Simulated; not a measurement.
# S8Au2P2, a composed functional: a self-consistent calculation at fixed positions

Program: an electronic-structure code (development build), plane waves with its own PAW datasets. The cell is a crystal's, with a point defect. It was generated, and needn't be a real material.

## Input

Lengths are in Å, energies in eV and positions fractional. Keys for the starting density, mixing and convergence are left out.

```yaml
crystal:
  lattice:
    - [5.817981, 0.017007, 0.007271]
    - [1.297331, 6.778301, 0.037346]
    - [0.349256, 1.643583, 7.826253]
  atoms:
    - { symbol: S, position: [0.411713, 0.266319, 0.354739] }
    - { symbol: S, position: [0.566893, 0.75682, 0.63839] }
    - { symbol: S, position: [0.037139, 0.020783, 0.695208] }
    - { symbol: S, position: [0.940786, 0.970654, 0.300237] }
    - { symbol: S, position: [0.159145, 0.545546, 0.658031] }
    - { symbol: S, position: [0.849904, 0.484143, 0.323316] }
    - { symbol: Au, position: [0.006244, 0.999637, 0.004943] }
    - { symbol: Au, position: [0.480083, 0.508494, 0.504044] }
    - { symbol: S, position: [0.721613, 0.277621, 0.98984] }
    - { symbol: P, position: [0.301204, 0.705466, 0.026088] }
    - { symbol: P, position: [0.743314, 0.240706, 0.246445] }
    - { symbol: S, position: [0.256976, 0.760611, 0.746181] }
kpoints:
  mp_grid: { grid: [3, 3, 3], shift: [0.5, 0.0, 0.0] }
magnetization:
  spin_polarized: false
scf:
  occupations: { method: fermi_dirac }
  lower_state_search: "off"
hamiltonian:
  pseudopotentials: { kind: paw }
  xc: { exchange: { b88: 0.36, rpw86: 0.64 }, correlation: pbesol }
basis:
  ecutwfc: 420
```

## Result

- Free energy: -35314.9671 eV per cell, -2942.9139 eV per atom (its zero depends on the PAW datasets)
- Energy extrapolated to zero smearing: -35314.9465 eV per cell
- Valence electrons: 96
- k-points at the start of the run: 14
- Spin: not polarised

Electrons near each atom are the smooth valence density's integral over a sphere (radii in Å: S 1.32, Au 1.40, P 1.39). The spheres may overlap, only waves up to 11 Å⁻¹ are summed, and the values aren't ionic charges.

| Atom | Electrons |
|---|---|
| S 1 | 5.45 |
| S 2 | 5.54 |
| S 3 | 5.47 |
| S 4 | 5.56 |
| S 5 | 5.69 |
| S 6 | 5.32 |
| Au 7 | 18.08 |
| Au 8 | 18.10 |
| S 9 | 5.59 |
| P 10 | 4.40 |
| P 11 | 5.67 |
| S 12 | 6.30 |

Long-wave Fourier components of the smooth valence density, as the integral over the cell of the density times exp(-iG·r), in electrons:

| h k l | d, Å | Re | Im |
|---|---|---|---|
| 0 0 1 | 7.817 | -5.68 | -0.06 |
| 0 1 0 | 6.623 | -1.60 | 1.99 |
| 1 0 0 | 5.711 | 3.65 | -2.58 |
| 0 1 1 | 5.677 | 17.6 | -2.60 |
| 1 1 0 | 4.787 | 45.9 | 1.44 |
| 1 0 1 | 4.622 | 40.0 | 2.02 |
| 1 0 -1 | 4.601 | 16.5 | 4.25 |
| 0 1 -1 | 4.598 | 43.0 | -2.78 |
| 1 1 1 | 4.399 | 11.7 | -0.53 |
| 1 -1 0 | 3.975 | 21.8 | 2.53 |
| 0 0 2 | 3.909 | 17.4 | -2.78 |
| 1 1 -1 | 3.825 | 4.43 | -3.79 |
| 1 -1 -1 | 3.734 | 0.56 | -1.65 |
| 0 1 2 | 3.727 | 5.14 | -1.65 |

This state isn't known to be the ground state.
